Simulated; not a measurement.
# PbO6Li8, PBE: a self-consistent calculation at fixed positions

Program: an electronic-structure code (development build), plane waves with its own PAW datasets. The cell is strained, with displaced atoms. It was generated, and needn't be a real material.

## Input

Lengths are in Å, energies in eV and positions fractional. Keys for the starting density, mixing and convergence are left out.

```yaml
crystal:
  lattice:
    - [5.538629, 0.006015, 0.024073]
    - [-2.764105, 4.793549, -0.009562]
    - [0.019154, -3.195016, 5.211202]
  atoms:
    - { symbol: Pb, position: [0.010683, 0.988692, 0.998868] }
    - { symbol: O, position: [0.385063, 0.142469, 0.2271] }
    - { symbol: O, position: [0.088249, 0.530725, 0.217867] }
    - { symbol: O, position: [0.767529, 0.858713, 0.252765] }
    - { symbol: O, position: [0.608448, 0.836023, 0.735775] }
    - { symbol: O, position: [0.871013, 0.486123, 0.743286] }
    - { symbol: O, position: [0.240589, 0.16572, 0.758696] }
    - { symbol: Li, position: [0.319598, 0.675859, 0.999543] }
    - { symbol: Li, position: [0.662711, 0.290336, 0.952121] }
    - { symbol: Li, position: [0.474024, 0.565238, 0.347815] }
    - { symbol: Li, position: [0.734572, 0.184296, 0.318702] }
    - { symbol: Li, position: [0.04564, 0.844422, 0.330073] }
    - { symbol: Li, position: [0.471265, 0.350178, 0.626436] }
    - { symbol: Li, position: [0.232188, 0.767816, 0.639198] }
    - { symbol: Li, position: [0.892766, 0.182819, 0.65301] }
kpoints:
  mp_grid: { grid: [4, 5, 4], shift: [0.5, 0.5, 0.0] }
magnetization:
  spin_polarized: false
scf:
  occupations: { method: fermi_dirac }
  lower_state_search: "off"
hamiltonian:
  pseudopotentials: { kind: paw }
  xc: pbe
basis:
  ecutwfc: 420
```

## Result

- Free energy: -16957.0997 eV per cell, -1130.4733 eV per atom (its zero depends on the PAW datasets)
- Energy extrapolated to zero smearing: -16957.0997 eV per cell
- Valence electrons: 74
- k-points at the start of the run: 40
- Spin: not polarised

Electrons near each atom are the smooth valence density's integral over a sphere (radii in Å: Pb 1.40, O 0.95, Li 1.40). The spheres may overlap, only waves up to 11 Å⁻¹ are summed, and the values aren't ionic charges.

| Atom | Electrons |
|---|---|
| Pb 1 | 12.29 |
| O 2 | 5.73 |
| O 3 | 5.64 |
| O 4 | 5.73 |
| O 5 | 5.64 |
| O 6 | 5.74 |
| O 7 | 5.70 |
| Li 8 | 3.12 |
| Li 9 | 3.19 |
| Li 10 | 3.70 |
| Li 11 | 3.96 |
| Li 12 | 5.01 |
| Li 13 | 4.27 |
| Li 14 | 3.49 |
| Li 15 | 4.62 |

Long-wave Fourier components of the smooth valence density, as its integral over the cell times exp(-iG·r), in electrons:

| h k l | d, Å | Re | Im |
|---|---|---|---|
| 0 0 1 | 5.213 | 8.80 | 0.21 |
| 1 0 0 | 4.600 | 8.57 | 0.13 |
| 0 1 -1 | 4.584 | 4.41 | 1.72 |
| 1 -1 0 | 4.573 | 7.63 | -2.56 |
| 1 -1 1 | 4.098 | 6.11 | -1.61 |
| 0 1 0 | 4.090 | 9.47 | 0.13 |
| 1 0 -1 | 4.077 | 10.1 | -0.90 |
| 1 0 1 | 3.043 | 5.57 | -3.13 |
| 0 1 -2 | 3.029 | 4.57 | -0.56 |
| 1 -1 -1 | 3.019 | 4.30 | -1.49 |
| 1 1 -1 | 2.772 | -10.5 | 0.29 |
| 2 -1 0 | 2.769 | -7.73 | -3.20 |
| 1 -2 1 | 2.767 | -3.59 | -1.95 |
| 1 -1 2 | 2.628 | 4.64 | 3.05 |

This state isn't known to be the ground state.
